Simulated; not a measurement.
# In2HgF4, r2SCAN: a self-consistent calculation at fixed positions

Program: an electronic-structure code (development build), plane waves with its own PAW datasets. The cell is a known structure type with other elements put in, at an estimated volume. It was generated, and needn't be a real material.

## Input

Lengths are in Å, energies in eV and positions fractional. Keys for the starting density, mixing and convergence are left out.

```yaml
crystal:
  lattice:
    - [0.0, 5.202212, 0.0]
    - [5.202212, 0.0, 0.0]
    - [2.601106, 2.601106, -5.201371]
  atoms:
    - { symbol: In, position: [0.75, 0.25, 0.5] }
    - { symbol: Hg, position: [0.0, 0.0, 0.0] }
    - { symbol: F, position: [0.365, 0.405, 0.73] }
    - { symbol: F, position: [0.595, 0.095, 0.27] }
    - { symbol: F, position: [0.905, 0.865, 0.73] }
    - { symbol: F, position: [0.135, 0.635, 0.27] }
    - { symbol: In, position: [0.5, 0.5, 0.0] }
kpoints:
  mp_grid: { grid: [4, 4, 4], shift: [0.0, 0.0, 0.5] }
magnetization:
  spin_polarized: false
scf:
  occupations: { method: cold, width: 0.0579 }
  lower_state_search: "off"
hamiltonian:
  pseudopotentials: { kind: paw }
  xc: r2scan
basis:
  ecutwfc: 500
```

## Result

- Free energy: -28289.4498 eV per cell, -4041.3500 eV per atom (its zero depends on the PAW datasets)
- Energy extrapolated to zero smearing: -28289.4483 eV per cell
- Valence electrons: 74
- k-points at the start of the run: 12
- Spin: not polarised

Electrons near each atom are the smooth valence density's integral over a sphere (radii in Å: In 1.40, Hg 1.40, F 0.96). The spheres may overlap, only waves up to 11 Å⁻¹ are summed, and the values aren't ionic charges.

| Atom | Electrons |
|---|---|
| In 1 | 11.22 |
| Hg 2 | 18.44 |
| F 3 | 6.68 |
| F 4 | 6.68 |
| F 5 | 6.68 |
| F 6 | 6.68 |
| In 7 | 11.22 |

Long-wave Fourier components of the smooth valence density, as its integral over the cell times exp(-iG·r), in electrons:

| h k l | d, Å | Re | Im |
|---|---|---|---|
| 0 0 1 | 5.201 | 13.4 | 0.00 |
| 0 1 0 | 4.653 | 6.23 | -7.40 |
| 0 1 1 | 4.653 | 6.23 | 7.40 |
| 1 0 0 | 4.653 | 6.23 | 7.40 |
| 1 0 1 | 4.653 | 6.23 | -7.40 |
| 1 1 1 | 3.679 | 13.9 | 0.00 |
| 1 -1 0 | 3.679 | 13.9 | 0.00 |
| 1 1 0 | 3.003 | 27.7 | 21.5 |
| 1 1 2 | 3.003 | 27.7 | -21.5 |
| 1 -1 1 | 3.003 | 27.7 | 21.5 |
| 1 -1 -1 | 3.003 | 27.7 | -21.5 |
| 0 1 2 | 2.885 | 4.84 | -8.73 |
| 0 1 -1 | 2.885 | 4.84 | 8.73 |
| 1 0 2 | 2.885 | 4.84 | 8.73 |

This state isn't known to be the ground state.
